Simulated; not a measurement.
# Ga2Th, r2SCAN: a self-consistent calculation at fixed positions

Program: an electronic-structure code (development build), plane waves with its own PAW datasets. The cell is a known structure type with other elements put in, at an estimated volume. It was generated, and needn't be a real material.

## Input

Lengths are in Å, energies in eV and positions fractional. Keys for the starting density, mixing and convergence are left out.

```yaml
crystal:
  lattice:
    - [4.564211, 0.0, 0.0]
    - [-2.282106, 3.952723, 0.0]
    - [0.0, 0.0, 4.329136]
  atoms:
    - { symbol: Ga, position: [0.3333, 0.6667, 0.5] }
    - { symbol: Ga, position: [0.6666, 0.3333, 0.5] }
    - { symbol: Th, position: [0.0, 0.0, 0.0] }
kpoints:
  mp_grid: { grid: [5, 5, 4], shift: [0.0, 0.0, 0.5] }
magnetization:
  spin_polarized: false
scf:
  occupations: { method: fermi_dirac }
  lower_state_search: "off"
hamiltonian:
  pseudopotentials: { kind: paw }
  xc: r2scan
basis:
  ecutwfc: 500
```

## Result

- Free energy: -20826.7779 eV per cell, -6942.2593 eV per atom (its zero depends on the PAW datasets)
- Energy extrapolated to zero smearing: -20826.7546 eV per cell
- Valence electrons: 38
- k-points at the start of the run: 18
- Spin: not polarised

Electrons near each atom are the smooth valence density's integral over a sphere (radii in Å: Ga 1.40, Th 1.40). The spheres may overlap, only waves up to 11 Å⁻¹ are summed, and the values aren't ionic charges.

| Atom | Electrons |
|---|---|
| Ga 1 | 12.02 |
| Ga 2 | 12.02 |
| Th 3 | 8.28 |

Long-wave Fourier components of the smooth valence density, as its integral over the cell times exp(-iG·r), in electrons:

| h k l | d, Å | Re | Im |
|---|---|---|---|
| 0 0 1 | 4.329 | -14.8 | 0.00 |
| 0 1 0 | 3.953 | -4.57 | 0.00 |
| 1 0 0 | 3.953 | -4.57 | 0.00 |
| 1 -1 0 | 3.953 | -4.57 | 0.00 |
| 0 1 1 | 2.919 | 12.4 | 0.00 |
| 0 1 -1 | 2.919 | 12.4 | 0.00 |
| 1 0 1 | 2.919 | 12.4 | 0.00 |
| 1 0 -1 | 2.919 | 12.4 | 0.00 |
| 1 -1 1 | 2.919 | 12.4 | 0.00 |
| 1 -1 -1 | 2.919 | 12.4 | 0.00 |
| 1 1 0 | 2.282 | 17.1 | 0.00 |
| 1 -2 0 | 2.282 | 17.1 | 0.00 |
| 2 -1 0 | 2.282 | 17.1 | 0.01 |
| 0 0 2 | 2.165 | 16.1 | 0.00 |

This state isn't known to be the ground state.
